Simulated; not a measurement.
# Si2Mn2Tb, PBE: a self-consistent calculation at fixed positions

Program: an electronic-structure code (development build), plane waves with its own PAW datasets. The cell is strained, with displaced atoms. It was generated, and needn't be a real material.

## Input

Lengths are in Å, energies in eV and positions fractional. Keys for the starting density, mixing and convergence are left out.

```yaml
crystal:
  lattice:
    - [0.000237, 3.935602, -0.001942]
    - [3.955387, 0.000237, 0.002536]
    - [1.974434, 1.970505, -5.244994]
  atoms:
    - { symbol: Si, position: [0.35895, 0.39913, 0.26277] }
    - { symbol: Si, position: [0.625838, 0.589313, 0.753702] }
    - { symbol: Mn, position: [0.738358, 0.239666, 0.500293] }
    - { symbol: Mn, position: [0.245766, 0.75977, 0.493595] }
    - { symbol: Tb, position: [0.037613, 0.012545, 0.030744] }
kpoints:
  mp_grid: { grid: [5, 5, 4], shift: [0.0, 0.0, 0.0] }
magnetization:
  spin_polarized: false
scf:
  occupations: { method: fermi_dirac }
  lower_state_search: "off"
hamiltonian:
  pseudopotentials: { kind: paw }
  xc: pbe
basis:
  ecutwfc: 420
```

## Result

- Free energy: -19009.9746 eV per cell, -3801.9949 eV per atom (its zero depends on the PAW datasets)
- Energy extrapolated to zero smearing: -19009.4866 eV per cell
- Valence electrons: 57
- k-points at the start of the run: 51
- Spin: not polarised

Electrons near each atom are the smooth valence density's integral over a sphere (radii in Å: Si 1.40, Mn 1.40, Tb 1.40). The spheres may overlap, only waves up to 11 Å⁻¹ are summed, and the values aren't ionic charges.

| Atom | Electrons |
|---|---|
| Si 1 | 3.86 |
| Si 2 | 3.66 |
| Mn 3 | 14.84 |
| Mn 4 | 14.85 |
| Tb 5 | 16.90 |

Long-wave Fourier components of the smooth valence density, as its integral over the cell times exp(-iG·r), in electrons:

| h k l | d, Å | Re | Im |
|---|---|---|---|
| 0 0 1 | 5.245 | -11.1 | -3.54 |
| 0 1 0 | 3.703 | 11.9 | -1.19 |
| 0 1 1 | 3.700 | 10.1 | -3.61 |
| 1 0 1 | 3.686 | 9.68 | -5.60 |
| 1 0 0 | 3.684 | 10.1 | -3.32 |
| 1 1 1 | 2.790 | -8.50 | -6.70 |
| 1 -1 0 | 2.790 | -7.31 | -2.66 |
| 0 0 2 | 2.623 | 27.0 | -3.01 |
| 0 1 -1 | 2.622 | 9.54 | 1.27 |
| 0 1 2 | 2.618 | 10.8 | -4.72 |
| 1 0 2 | 2.615 | 9.75 | -6.07 |
| 1 0 -1 | 2.613 | 12.2 | -0.33 |
| 1 -1 1 | 2.465 | 27.4 | -2.12 |
| 1 1 0 | 2.463 | 27.4 | -2.07 |

This state isn't known to be the ground state.
